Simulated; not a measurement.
# NaO2H2, CAM-B3LYP: a self-consistent calculation at fixed positions

Program: an electronic-structure code (development build), plane waves with its own PAW datasets. The system is an isolated atom, molecule or cluster in a periodic box.

## Input

Lengths are in Å, energies in eV and positions fractional. Keys for the starting density, mixing and convergence are left out.

```yaml
crystal:
  lattice:
    - [14.690572, 0.0, 0.0]
    - [0.0, 12.877259, 0.0]
    - [0.0, 0.0, 15.275904]
  atoms:
    - { symbol: Na, position: [0.592661668, 0.515540169, 0.540886425] }
    - { symbol: O, position: [0.462129087, 0.535302259, 0.608269784] }
    - { symbol: H, position: [0.407338332, 0.519840798, 0.574985612] }
    - { symbol: O, position: [0.572027635, 0.470606801, 0.405535757] }
    - { symbol: H, position: [0.512494771, 0.464697741, 0.391730216] }
kpoints:
  mp_grid: { grid: [1, 1, 1], shift: [0, 0, 0] }
magnetization:
  spin_polarized: true
scf:
  occupations: { method: gaussian, width: 0.0374 }
hamiltonian:
  pseudopotentials: { kind: paw }
  xc: cam_b3lyp
basis:
  ecutwfc: 420
```

## Result

- Free energy: -2655.7364 eV per cell, -531.1473 eV per atom (its zero depends on the PAW datasets)
- Valence electrons: 23
- k-points at the start of the run: 1
- Spin: collinear
- Total spin moment of the cell: about 1.0 μB

Electrons near each atom are the smooth valence density's integral over a sphere (radii in Å: Na 1.40, O 0.95, H 0.66). The spheres may overlap, only waves up to 11 Å⁻¹ are summed, and the values aren't ionic charges. The spin moments are the program's own, from other spheres that don't overlap.

| Atom | Electrons | Spin moment, μB |
|---|---|---|
| Na 1 | 8.32 | 0.00 |
| O 2 | 5.64 | 0.19 |
| H 3 | 1.04 | 0.00 |
| O 4 | 5.73 | 0.15 |
| H 5 | 1.24 | 0.00 |

Long-wave Fourier components of the smooth valence density, as its integral over the cell times exp(-iG·r), in electrons:

| h k l | d, Å | Re | Im |
|---|---|---|---|
| 0 0 1 | 15.276 | -19.6 | 2.38 |
| 1 0 0 | 14.691 | -20.4 | 5.49 |
| 0 1 0 | 12.877 | -22.2 | 0.95 |
| 1 0 1 | 10.589 | 18.9 | -7.40 |
| 1 0 -1 | 10.589 | 15.7 | -2.94 |
| 0 1 1 | 9.846 | 17.1 | -3.14 |
| 0 1 -1 | 9.846 | 20.8 | 1.48 |
| 1 1 0 | 9.684 | 20.1 | -6.27 |
| 1 -1 0 | 9.684 | 19.2 | -4.50 |
| 1 1 1 | 8.179 | -16.9 | 7.82 |
| 1 1 -1 | 8.179 | -17.2 | 3.84 |
| 1 -1 1 | 8.179 | -19.6 | 6.64 |
| 1 -1 -1 | 8.179 | -13.2 | 1.99 |
| 0 0 2 | 7.638 | 11.2 | -4.05 |

This state isn't known to be the ground state.
